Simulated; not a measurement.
# Nb3Rh, PBE with spin-orbit coupling: a self-consistent calculation at fixed positions

Program: an electronic-structure code (development build), plane waves with its own PAW datasets. The cell is a known structure type with other elements put in, at an estimated volume. It was generated, and needn't be a real material.

## Input

Lengths are in Å, energies in eV and positions fractional. Keys for the starting density, mixing and convergence are left out.

```yaml
crystal:
  lattice:
    - [3.84652282, 0.0, 0.0]
    - [0.0, 3.84652282, 0.0]
    - [0.0, 0.0, 3.80698574]
  atoms:
    - { symbol: Nb, position: [0.0, 0.5, 0.5], spin: 1, spin_axis: [0.0, 0.0, 1.0] }
    - { symbol: Nb, position: [0.5, 0.0, 0.5], spin: 1, spin_axis: [0.0, 0.0, 1.0] }
    - { symbol: Nb, position: [0.5, 0.5, 0.0], spin: 1, spin_axis: [0.0, 0.0, 1.0] }
    - { symbol: Rh, position: [0.0, 0.0, 0.0], spin: 1, spin_axis: [0.0, 0.0, 1.0] }
kpoints:
  mp_grid: { grid: [5, 5, 5], shift: [0.5, 0.5, 0.5] }
magnetization:
  noncollinear: true
  spin_orbit: true
scf:
  occupations: { method: fermi_dirac }
hamiltonian:
  pseudopotentials: { kind: paw_fr }
  xc: pbe
basis:
  ecutwfc: 420
```

## Result

- Free energy: -20062.8384 eV per cell, -5015.7096 eV per atom (its zero depends on the PAW datasets)
- Energy extrapolated to zero smearing: -20062.7584 eV per cell
- Valence electrons: 56
- k-points at the start of the run: 18
- Spin: spinor wavefunctions, with every site's spin moment under 0.01 μB

Electrons near each atom are the smooth valence density's integral over a sphere (radii in Å: Nb 1.40, Rh 1.40). The spheres may overlap, only waves up to 11 Å⁻¹ are summed, and the values aren't ionic charges.

| Atom | Electrons |
|---|---|
| Nb 1 | 12.02 |
| Nb 2 | 12.02 |
| Nb 3 | 12.03 |
| Rh 4 | 16.89 |

Long-wave Fourier components of the smooth valence density, as its integral over the cell times exp(-iG·r), in electrons:

| h k l | d, Å | Re | Im |
|---|---|---|---|
| 0 1 0 | 3.846 | 4.07 | 0.00 |
| 1 0 0 | 3.846 | 4.07 | 0.00 |
| 0 0 1 | 3.807 | 4.07 | 0.00 |
| 1 1 0 | 2.720 | 3.73 | 0.00 |
| 1 -1 0 | 2.720 | 3.73 | 0.00 |
| 0 1 1 | 2.706 | 3.72 | 0.00 |
| 0 1 -1 | 2.706 | 3.72 | 0.00 |
| 1 0 1 | 2.706 | 3.72 | 0.00 |
| 1 0 -1 | 2.706 | 3.72 | 0.00 |
| 1 1 1 | 2.213 | 21.1 | 0.00 |
| 1 1 -1 | 2.213 | 21.1 | 0.00 |
| 1 -1 1 | 2.213 | 21.1 | 0.00 |
| 1 -1 -1 | 2.213 | 21.1 | 0.00 |
| 0 2 0 | 1.923 | 16.5 | 0.00 |

This state isn't known to be the ground state.
